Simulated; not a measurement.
# Os2P4, a composed functional: a self-consistent calculation at fixed positions

Program: an electronic-structure code (development build), plane waves with its own PAW datasets. The cell is strained, with displaced atoms. It was generated, and needn't be a real material.

## Input

Lengths are in Å, energies in eV and positions fractional. Keys for the starting density, mixing and convergence are left out.

```yaml
crystal:
  lattice:
    - [5.087141, -0.014305, 0.042218]
    - [-0.016527, 6.018421, -0.030465]
    - [0.024115, -0.015063, 2.988258]
  atoms:
    - { symbol: Os, position: [0.992204, 0.006442, 0.10907], spin: 2.0 }
    - { symbol: Os, position: [0.51914, 0.539575, 0.506202], spin: -2.0 }
    - { symbol: P, position: [0.161744, 0.36475, 0.974192], spin: 0.0 }
    - { symbol: P, position: [0.821631, 0.627922, 0.967061], spin: 0.0 }
    - { symbol: P, position: [0.59964, 0.147407, 0.534919], spin: 0.0 }
    - { symbol: P, position: [0.396183, 0.940926, 0.550433], spin: 0.0 }
kpoints:
  mp_grid: { grid: [4, 3, 6], shift: [0, 0, 0] }
magnetization:
  spin_polarized: true
scf:
  occupations: { method: fermi_dirac }
hamiltonian:
  pseudopotentials: { kind: paw }
  xc:
    exchange: pbe
    correlation: pbe
    exx: { coeff: 0.41, omega: 0.18 }
basis:
  ecutwfc: 420
```

## Result

- Free energy: -25795.7177 eV per cell, -4299.2863 eV per atom (its zero depends on the PAW datasets)
- Energy extrapolated to zero smearing: -25795.6959 eV per cell
- Valence electrons: 52
- k-points at the start of the run: 38
- Spin: collinear
- Total spin moment of the cell: about 0.1 μB

Electrons near each atom are the smooth valence density's integral over a sphere (radii in Å: Os 1.40, P 1.39). The spheres may overlap, only waves up to 11 Å⁻¹ are summed, and the values aren't ionic charges. The spin moments are the program's own, from other spheres that don't overlap.

| Atom | Electrons | Spin moment, μB |
|---|---|---|
| Os 1 | 14.90 | 0.05 |
| Os 2 | 15.34 | 0.01 |
| P 3 | 4.68 | 0.01 |
| P 4 | 5.30 | 0.01 |
| P 5 | 5.66 | 0.00 |
| P 6 | 5.62 | 0.00 |

Long-wave Fourier components of the smooth valence density, as the integral over the cell of the density times exp(-iG·r), in electrons:

| h k l | d, Å | Re | Im |
|---|---|---|---|
| 0 1 0 | 6.018 | 1.12 | 1.08 |
| 1 0 0 | 5.087 | -2.16 | 2.36 |
| 1 -1 0 | 3.895 | 18.9 | 0.88 |
| 1 1 0 | 3.874 | 15.1 | -4.03 |
| 0 2 0 | 3.009 | 17.6 | -5.70 |
| 0 0 1 | 2.988 | -2.13 | -3.87 |
| 0 1 -1 | 2.687 | 10.5 | 3.51 |
| 0 1 1 | 2.666 | 9.88 | -6.76 |
| 1 -2 0 | 2.596 | -3.32 | -2.81 |
| 1 0 1 | 2.595 | 17.0 | -6.17 |
| 1 2 0 | 2.584 | 3.69 | 3.99 |
| 1 0 -1 | 2.558 | 16.2 | 4.82 |
| 2 0 0 | 2.543 | 14.2 | -1.26 |
| 1 -1 1 | 2.393 | 1.31 | -4.22 |

This state isn't known to be the ground state.
